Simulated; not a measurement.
# Na6Ni2Co2, a composed functional: a self-consistent calculation at fixed positions

Program: an electronic-structure code (development build), plane waves with its own PAW datasets. The cell is a known structure type with other elements put in, at an estimated volume. It was generated, and needn't be a real material.

## Input

Lengths are in Å, energies in eV and positions fractional. Keys for the starting density, mixing and convergence are left out.

```yaml
crystal:
  lattice:
    - [0.0, 3.49948, 0.0]
    - [6.154248, -1.74974, 0.0]
    - [2.861379, 0.0, -8.272985]
  atoms:
    - { symbol: Na, position: [0.36691, 0.73382, 0.99913] }
    - { symbol: Na, position: [0.63309, 0.26618, 0.00087] }
    - { symbol: Na, position: [0.36179, 0.72358, 0.37397] }
    - { symbol: Na, position: [0.63821, 0.27642, 0.62603] }
    - { symbol: Na, position: [0.10373, 0.20746, 0.3227] }
    - { symbol: Na, position: [0.89627, 0.79254, 0.6773] }
    - { symbol: Ni, position: [0.0354, 0.0708, 0.8575] }
    - { symbol: Ni, position: [0.9646, 0.9292, 0.1425] }
    - { symbol: Co, position: [0.2378, 0.4756, 0.7629] }
    - { symbol: Co, position: [0.7622, 0.5244, 0.2371] }
kpoints:
  mp_grid: { grid: [5, 3, 2], shift: [0.0, 0.0, 0.5] }
magnetization:
  spin_polarized: false
scf:
  occupations: { method: cold, width: 0.1199 }
  lower_state_search: "off"
hamiltonian:
  pseudopotentials: { kind: paw }
  xc: { exchange: { rpbe: 0.77, slater: 0.23 }, correlation: pbe }
basis:
  ecutwfc: 420
```

## Result

- Free energy: -30737.4744 eV per cell, -3073.7474 eV per atom (its zero depends on the PAW datasets)
- Energy extrapolated to zero smearing: -30737.4818 eV per cell
- Valence electrons: 124
- k-points at the start of the run: 15
- Spin: not polarised

Electrons near each atom are the smooth valence density's integral over a sphere (radii in Å: Na 1.40, Ni 1.38, Co 1.39). The spheres may overlap, only waves up to 11 Å⁻¹ are summed, and the values aren't ionic charges.

| Atom | Electrons |
|---|---|
| Na 1 | 8.58 |
| Na 2 | 8.58 |
| Na 3 | 8.53 |
| Na 4 | 8.53 |
| Na 5 | 8.51 |
| Na 6 | 8.51 |
| Ni 7 | 17.49 |
| Ni 8 | 17.49 |
| Co 9 | 16.36 |
| Co 10 | 16.36 |

Long-wave Fourier components of the smooth valence density, as its integral over the cell times exp(-iG·r), in electrons:

| h k l | d, Å | Re | Im |
|---|---|---|---|
| 0 0 1 | 8.273 | 21.9 | 0.00 |
| 0 1 0 | 5.816 | -0.99 | 0.00 |
| 0 1 1 | 5.718 | 27.9 | 0.00 |
| 0 1 -1 | 4.161 | 1.35 | 0.00 |
| 0 0 2 | 4.136 | -29.6 | 0.00 |
| 0 1 2 | 4.054 | 28.1 | 0.00 |
| 1 0 0 | 3.351 | 22.6 | 0.00 |
| 1 -1 0 | 3.351 | 22.6 | 0.00 |
| 1 0 1 | 3.213 | 25.5 | 0.00 |
| 1 -1 -1 | 3.213 | 25.5 | 0.00 |
| 0 2 1 | 3.076 | 13.4 | 0.00 |
| 1 0 -1 | 3.009 | -6.11 | 0.00 |
| 1 -1 1 | 3.009 | -6.11 | 0.00 |
| 0 1 -2 | 2.947 | 6.62 | 0.00 |

This state isn't known to be the ground state.
